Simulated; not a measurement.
# In2O6B2, PBEsol with spin-orbit coupling: a self-consistent calculation at fixed positions

Program: an electronic-structure code (development build), plane waves with its own PAW datasets. The cell matches entry 2010257 of the Crystallography Open Database, at 1.033 times its volume per atom.

## Input

Lengths are in Å, energies in eV and positions fractional. Keys for the starting density, mixing and convergence are left out.

```yaml
crystal:
  lattice:
    - [2.437373, 4.221648, 0.0]
    - [-2.437373, 4.221648, 0.0]
    - [-2.437373, 1.407213, 5.202613]
  atoms:
    - { symbol: In, position: [0.0, 0.0, 0.0] }
    - { symbol: In, position: [0.5, 0.0, 0.5] }
    - { symbol: O, position: [0.9638, 0.7862, 0.75] }
    - { symbol: O, position: [0.25, 0.2138, 0.75] }
    - { symbol: O, position: [0.5362, 0.5, 0.75] }
    - { symbol: O, position: [0.0362, 0.2138, 0.25] }
    - { symbol: O, position: [0.75, 0.7862, 0.25] }
    - { symbol: O, position: [0.4638, 0.5, 0.25] }
    - { symbol: B, position: [0.25, 0.5, 0.75] }
    - { symbol: B, position: [0.75, 0.5, 0.25] }
kpoints:
  mp_grid: { grid: [5, 5, 4], shift: [0.0, 0.5, 0.0] }
magnetization:
  noncollinear: true
  spin_orbit: true
scf:
  occupations: { method: methfessel_paxton, width: 0.0537 }
hamiltonian:
  pseudopotentials: { kind: paw_fr }
  xc: pbesol
basis:
  ecutwfc: 420
```

## Result

- Free energy: -14730.6004 eV per cell, -1473.0600 eV per atom (its zero depends on the PAW datasets)
- Energy extrapolated to zero smearing: -14730.6004 eV per cell
- Valence electrons: 68
- k-points at the start of the run: 33
- Spin: spinor wavefunctions, with every site's spin moment under 0.01 μB

Electrons near each atom are the smooth valence density's integral over a sphere (radii in Å: In 1.40, O 0.95, B 1.15). The spheres may overlap, only waves up to 11 Å⁻¹ are summed, and the values aren't ionic charges.

| Atom | Electrons |
|---|---|
| In 1 | 11.55 |
| In 2 | 11.55 |
| O 3 | 5.84 |
| O 4 | 5.84 |
| O 5 | 5.84 |
| O 6 | 5.84 |
| O 7 | 5.84 |
| O 8 | 5.84 |
| B 9 | 5.09 |
| B 10 | 5.09 |

Long-wave Fourier components of the smooth valence density, as its integral over the cell times exp(-iG·r), in electrons:

| h k l | d, Å | Re | Im |
|---|---|---|---|
| 0 1 0 | 3.713 | 8.87 | 0.00 |
| 1 1 1 | 3.713 | 8.87 | 0.00 |
| 1 0 -1 | 3.713 | 8.87 | 0.00 |
| 1 0 1 | 2.865 | 21.3 | 0.00 |
| 1 1 -1 | 2.865 | 21.3 | 0.00 |
| 0 1 2 | 2.865 | 21.3 | 0.00 |
| 0 0 2 | 2.601 | -13.0 | 0.00 |
| 1 2 1 | 2.437 | 3.54 | 0.00 |
| 1 -1 -1 | 2.437 | 3.54 | 0.00 |
| 2 1 0 | 2.437 | 3.54 | 0.00 |
| 1 2 0 | 2.207 | -16.4 | 0.00 |
| 1 2 2 | 2.207 | 16.4 | 0.00 |
| 1 -1 0 | 2.207 | 16.4 | 0.00 |
| 1 -1 -2 | 2.207 | -16.4 | 0.00 |

This state isn't known to be the ground state.
